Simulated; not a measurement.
# Nd2P4Ni4, r2SCAN: a self-consistent calculation at fixed positions

Program: an electronic-structure code (development build), plane waves with its own PAW datasets. The cell matches entry 1540175 of the Crystallography Open Database, at 0.998 times its volume per atom.

## Input

Lengths are in Å, energies in eV and positions fractional. Keys for the starting density, mixing and convergence are left out.

```yaml
crystal:
  lattice:
    - [-3.93925315, 3.93925315, 9.45440742]
    - [1.96962657, -1.96962657, 4.72720371]
    - [1.96962657, 1.96962657, -4.72720371]
  atoms:
    - { symbol: Nd, position: [0.0, 0.0, 0.0], spin: 3.0 }
    - { symbol: Nd, position: [0.5, 0.0, 0.0], spin: -3.0 }
    - { symbol: P, position: [0.1875, 0.375, 0.0] }
    - { symbol: P, position: [0.6875, 0.375, 0.0] }
    - { symbol: P, position: [0.3125, 0.625, 0.0] }
    - { symbol: P, position: [0.8125, 0.625, 0.0] }
    - { symbol: Ni, position: [0.375, 0.25, 0.5], spin: 2.0 }
    - { symbol: Ni, position: [0.875, 0.25, 0.5], spin: -2.0 }
    - { symbol: Ni, position: [0.125, 0.75, 0.5], spin: 2.0 }
    - { symbol: Ni, position: [0.625, 0.75, 0.5], spin: -2.0 }
kpoints:
  mp_grid: { grid: [3, 5, 6], shift: [0.5, 0.5, 0.0] }
magnetization:
  spin_polarized: true
scf:
  occupations: { method: fermi_dirac }
hamiltonian:
  pseudopotentials: { kind: paw }
  xc: r2scan
basis:
  ecutwfc: 500
```

## Result

- Free energy: -41119.1293 eV per cell, -4111.9129 eV per atom (its zero depends on the PAW datasets)
- Energy extrapolated to zero smearing: -41119.0653 eV per cell
- Valence electrons: 120
- k-points at the start of the run: 46
- Spin: collinear
- Total spin moment of the cell: about 0.0 μB

Electrons near each atom are the smooth valence density's integral over a sphere (radii in Å: Nd 1.40, P 1.39, Ni 1.38). The spheres may overlap, only waves up to 11 Å⁻¹ are summed, and the values aren't ionic charges. The spin moments are the program's own, from other spheres that don't overlap.

| Atom | Electrons | Spin moment, μB |
|---|---|---|
| Nd 1 | 11.63 | 3.10 |
| Nd 2 | 11.63 | -3.10 |
| P 3 | 4.97 | 0.00 |
| P 4 | 4.97 | 0.00 |
| P 5 | 4.97 | 0.00 |
| P 6 | 4.97 | 0.00 |
| Ni 7 | 18.11 | 0.01 |
| Ni 8 | 18.11 | -0.01 |
| Ni 9 | 18.11 | -0.01 |
| Ni 10 | 18.11 | 0.01 |

Long-wave Fourier components of the smooth valence density, as its integral over the cell times exp(-iG·r), in electrons:

| h k l | d, Å | Re | Im |
|---|---|---|---|
| 2 1 -1 | 4.727 | -43.9 | 0.00 |
| 2 0 0 | 3.636 | 9.15 | 0.00 |
| 0 1 -1 | 3.636 | 9.15 | 0.00 |
| 0 1 0 | 3.636 | 9.16 | 0.00 |
| 2 0 -1 | 3.636 | 9.16 | 0.00 |
| 0 0 1 | 2.785 | -35.0 | 0.00 |
| 2 -1 0 | 2.785 | -35.0 | 0.00 |
| 4 1 -1 | 2.461 | 12.6 | 0.00 |
| 2 2 -2 | 2.461 | 12.6 | 0.00 |
| 2 2 -1 | 2.461 | 12.6 | 0.00 |
| 4 1 -2 | 2.461 | 12.6 | 0.00 |
| 2 1 0 | 2.400 | 57.4 | 0.00 |
| 4 0 -1 | 2.400 | 57.4 | 0.00 |
| 0 2 -1 | 2.400 | 57.4 | 0.00 |

This state isn't known to be the ground state. An open f shell has many self-consistent states, and a run often ends in a higher one.
